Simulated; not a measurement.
# RbI3Sn, HSE06: a self-consistent calculation at fixed positions

Program: an electronic-structure code (development build), plane waves with its own PAW datasets. The cell is a crystal's, with a point defect. It was generated, and needn't be a real material.

## Input

Lengths are in Å, energies in eV and positions fractional. Keys for the starting density, mixing and convergence are left out.

```yaml
crystal:
  lattice:
    - [6.078812, -0.170525, 0.268965]
    - [-0.170525, 6.327602, 0.027048]
    - [0.268965, 0.027048, 6.384063]
  atoms:
    - { symbol: Rb, position: [0.015876, 0.004163, 0.973776] }
    - { symbol: I, position: [0.024068, 0.513539, 0.532649] }
    - { symbol: I, position: [0.452362, 0.987066, 0.502758] }
    - { symbol: I, position: [0.537581, 0.483461, 0.997025] }
    - { symbol: Sn, position: [0.499335, 0.532918, 0.499333] }
kpoints:
  mp_grid: { grid: [2, 2, 2], shift: [0, 0, 0] }
magnetization:
  spin_polarized: false
scf:
  occupations: { method: fermi_dirac }
hamiltonian:
  pseudopotentials: { kind: paw }
  xc: hse06
basis:
  ecutwfc: 420
```

## Result

The hybrid ran on the mesh above. Its free energy and density were then corrected to a 3×3×3 mesh, by adding the change that a PBE run showed between the two meshes.

- Free energy: -31855.3193 eV per cell, -6371.0639 eV per atom (its zero depends on the PAW datasets)
- Valence electrons: 74
- k-points at the start of the run: 8
- Spin: not polarised

Electrons near each atom are the smooth valence density's integral over a sphere (radii in Å: Rb 1.40, I 1.40, Sn 1.40). The spheres may overlap, only waves up to 11 Å⁻¹ are summed, and the values aren't ionic charges.

| Atom | Electrons |
|---|---|
| Rb 1 | 7.42 |
| I 2 | 15.14 |
| I 3 | 15.13 |
| I 4 | 15.09 |
| Sn 5 | 12.00 |

Long-wave Fourier components of the smooth valence density, as the integral over the cell of the density times exp(-iG·r), in electrons:

| h k l | d, Å | Re | Im |
|---|---|---|---|
| 0 0 1 | 6.366 | -19.6 | 4.73 |
| 0 1 0 | 6.320 | -19.4 | 3.18 |
| 1 0 0 | 6.055 | -18.7 | -3.88 |
| 1 0 1 | 4.590 | 3.82 | 11.8 |
| 0 1 1 | 4.512 | 2.46 | -7.51 |
| 1 -1 0 | 4.499 | 2.48 | -4.67 |
| 0 1 -1 | 4.458 | 2.82 | -4.18 |
| 1 1 0 | 4.256 | 3.98 | -6.26 |
| 1 0 -1 | 4.209 | 2.59 | 4.99 |
| 1 -1 1 | 3.774 | 30.8 | -6.18 |
| 1 1 1 | 3.656 | 29.3 | -0.14 |
| 1 -1 -1 | 3.581 | 29.6 | -2.83 |
| 1 1 -1 | 3.430 | 28.6 | 2.78 |
| 0 0 2 | 3.183 | 43.8 | -2.68 |

This state isn't known to be the ground state.
